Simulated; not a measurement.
# CoS4Mo2Rh, PBEsol: a self-consistent calculation at fixed positions

Program: an electronic-structure code (development build), plane waves with its own PAW datasets. The cell is a crystal's, with a point defect. It was generated, and needn't be a real material.

## Input

Lengths are in Å, energies in eV and positions fractional. Keys for the starting density, mixing and convergence are left out.

```yaml
crystal:
  lattice:
    - [0.001438, 3.422235, 0.018857]
    - [3.828451, -1.679791, 5.383229]
    - [2.948323, -0.028454, -5.388171]
  atoms:
    - { symbol: Co, position: [0.027026, 0.992982, 0.998189], spin: 3, spin_axis: [0.48002, -0.00463, -0.87725] }
    - { symbol: S, position: [0.380463, 0.750542, 0.051865] }
    - { symbol: S, position: [0.676663, 0.274201, 0.973508] }
    - { symbol: S, position: [0.097683, 0.188577, 0.426336] }
    - { symbol: S, position: [0.85768, 0.795081, 0.552757] }
    - { symbol: Mo, position: [0.249261, 0.504181, 0.313113], spin: -2, spin_axis: [0.48002, -0.00463, -0.87725] }
    - { symbol: Mo, position: [0.700195, 0.478238, 0.689955], spin: 2, spin_axis: [0.48002, -0.00463, -0.87725] }
    - { symbol: Rh, position: [0.515835, 0.980643, 0.497985], spin: -1, spin_axis: [0.48002, -0.00463, -0.87725] }
kpoints:
  mp_grid: { grid: [6, 3, 3], shift: [0.0, 0.0, 0.5] }
magnetization:
  noncollinear: true
  spin_orbit: false
scf:
  occupations: { method: fermi_dirac, width: 0.0236 }
hamiltonian:
  pseudopotentials: { kind: paw }
  xc: pbesol
basis:
  ecutwfc: 420
```

## Result

- Free energy: -24767.9669 eV per cell, -3095.9959 eV per atom (its zero depends on the PAW datasets)
- Energy extrapolated to zero smearing: -24767.9610 eV per cell
- Valence electrons: 86
- k-points at the start of the run: 28
- Spin: spinor wavefunctions
- Total spin moment of the cell: about (0.6, 0.0, -1.1) μB

Electrons near each atom are the smooth valence density's integral over a sphere (radii in Å: Co 1.39, S 1.32, Mo 1.40, Rh 1.40). The spheres may overlap, only waves up to 11 Å⁻¹ are summed, and the values aren't ionic charges. The spin moments are the program's own, under a smooth weight round each atom that overlaps its neighbours', so an atom can show some of a neighbour's spin and they needn't add up to the total.

| Atom | Electrons | Spin moment (x, y, z), μB |
|---|---|---|
| Co 1 | 16.49 | 0.64, -0.01, -1.16 |
| S 2 | 5.35 | 0.02, 0.00, -0.03 |
| S 3 | 5.35 | 0.01, 0.00, -0.02 |
| S 4 | 5.70 | 0.00, 0.00, -0.01 |
| S 5 | 5.97 | 0.00, 0.00, 0.00 |
| Mo 6 | 12.64 | -0.02, 0.00, 0.04 |
| Mo 7 | 12.51 | -0.01, 0.00, 0.03 |
| Rh 8 | 16.88 | -0.02, 0.00, 0.03 |

Long-wave Fourier components of the smooth valence density, as its integral over the cell times exp(-iG·r), in electrons:

| h k l | d, Å | Re | Im |
|---|---|---|---|
| 0 1 0 | 5.948 | 9.35 | 1.42 |
| 0 0 1 | 5.523 | -7.47 | -1.21 |
| 0 1 -1 | 5.390 | 5.38 | -0.65 |
| 0 1 1 | 3.377 | 6.48 | -1.14 |
| 1 0 0 | 3.294 | -0.30 | -0.24 |
| 0 2 -1 | 3.286 | -1.59 | -1.43 |
| 1 -1 0 | 3.283 | 3.59 | 0.83 |
| 0 1 -2 | 3.070 | 30.2 | 2.19 |
| 1 0 -1 | 3.001 | 33.7 | -0.92 |
| 1 -1 1 | 2.977 | 30.1 | -3.46 |
| 0 2 0 | 2.974 | 28.8 | 5.75 |
| 0 0 2 | 2.762 | 18.9 | 0.47 |
| 0 2 -2 | 2.695 | 2.93 | 1.60 |
| 1 -1 -1 | 2.689 | 0.34 | -6.44 |

This state isn't known to be the ground state.
